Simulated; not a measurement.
# Ca2B4Rh4, PBE: a self-consistent calculation at fixed positions

Program: an electronic-structure code (development build), plane waves with its own PAW datasets. The cell matches entry 7209444 of the Crystallography Open Database, at 1.041 times its volume per atom.

## Input

Lengths are in Å, energies in eV and positions fractional. Keys for the starting density, mixing and convergence are left out.

```yaml
crystal:
  lattice:
    - [0.0, 4.681705, 2.954946]
    - [0.0, -4.681705, 2.954946]
    - [5.373827, 0.0, -2.954946]
  atoms:
    - { symbol: Ca, position: [0.0, 0.0, 0.0] }
    - { symbol: Ca, position: [0.75, 0.25, 0.5] }
    - { symbol: B, position: [0.3245, 0.6755, 0.0] }
    - { symbol: B, position: [0.6755, 0.3245, 0.0] }
    - { symbol: B, position: [0.4255, 0.5745, 0.5] }
    - { symbol: B, position: [0.0745, 0.9255, 0.5] }
    - { symbol: Rh, position: [0.3707, 0.3707, 0.7414] }
    - { symbol: Rh, position: [0.6293, 0.6293, 0.2586] }
    - { symbol: Rh, position: [0.3793, 0.8793, 0.7586] }
    - { symbol: Rh, position: [0.1207, 0.6207, 0.2414] }
kpoints:
  mp_grid: { grid: [4, 4, 4], shift: [0.0, 0.0, 0.5] }
magnetization:
  spin_polarized: false
scf:
  occupations: { method: fermi_dirac }
  lower_state_search: "off"
hamiltonian:
  pseudopotentials: { kind: paw }
  xc: pbe
basis:
  ecutwfc: 420
```

## Result

- Free energy: -29875.0576 eV per cell, -2987.5058 eV per atom (its zero depends on the PAW datasets)
- Energy extrapolated to zero smearing: -29875.0283 eV per cell
- Valence electrons: 100
- k-points at the start of the run: 15
- Spin: not polarised

Electrons near each atom are the smooth valence density's integral over a sphere (radii in Å: Ca 1.40, B 1.15, Rh 1.40). The spheres may overlap, only waves up to 11 Å⁻¹ are summed, and the values aren't ionic charges.

| Atom | Electrons |
|---|---|
| Ca 1 | 8.44 |
| Ca 2 | 8.44 |
| B 3 | 2.97 |
| B 4 | 2.97 |
| B 5 | 2.97 |
| B 6 | 2.97 |
| Rh 7 | 16.68 |
| Rh 8 | 16.68 |
| Rh 9 | 16.68 |
| Rh 10 | 16.68 |

Long-wave Fourier components of the smooth valence density, as its integral over the cell times exp(-iG·r), in electrons:

| h k l | d, Å | Re | Im |
|---|---|---|---|
| 0 1 0 | 4.532 | -13.4 | 13.4 |
| 0 1 -1 | 4.532 | -13.4 | -13.4 |
| 1 0 0 | 4.532 | -13.4 | -13.4 |
| 1 0 -1 | 4.532 | -13.4 | 13.4 |
| 1 -1 1 | 3.530 | 5.90 | 0.00 |
| 1 -1 -1 | 3.530 | 5.90 | 0.00 |
| 0 1 1 | 2.912 | 20.2 | 20.2 |
| 0 1 -2 | 2.912 | 20.2 | -20.2 |
| 1 0 1 | 2.912 | 20.2 | -20.2 |
| 1 0 -2 | 2.912 | 20.2 | 20.2 |
| 0 0 2 | 2.687 | -23.6 | 0.00 |
| 1 -2 0 | 2.673 | -6.03 | 6.03 |
| 1 -2 1 | 2.673 | -6.03 | -6.03 |
| 2 -1 0 | 2.673 | -6.03 | 6.03 |

This state isn't known to be the ground state.
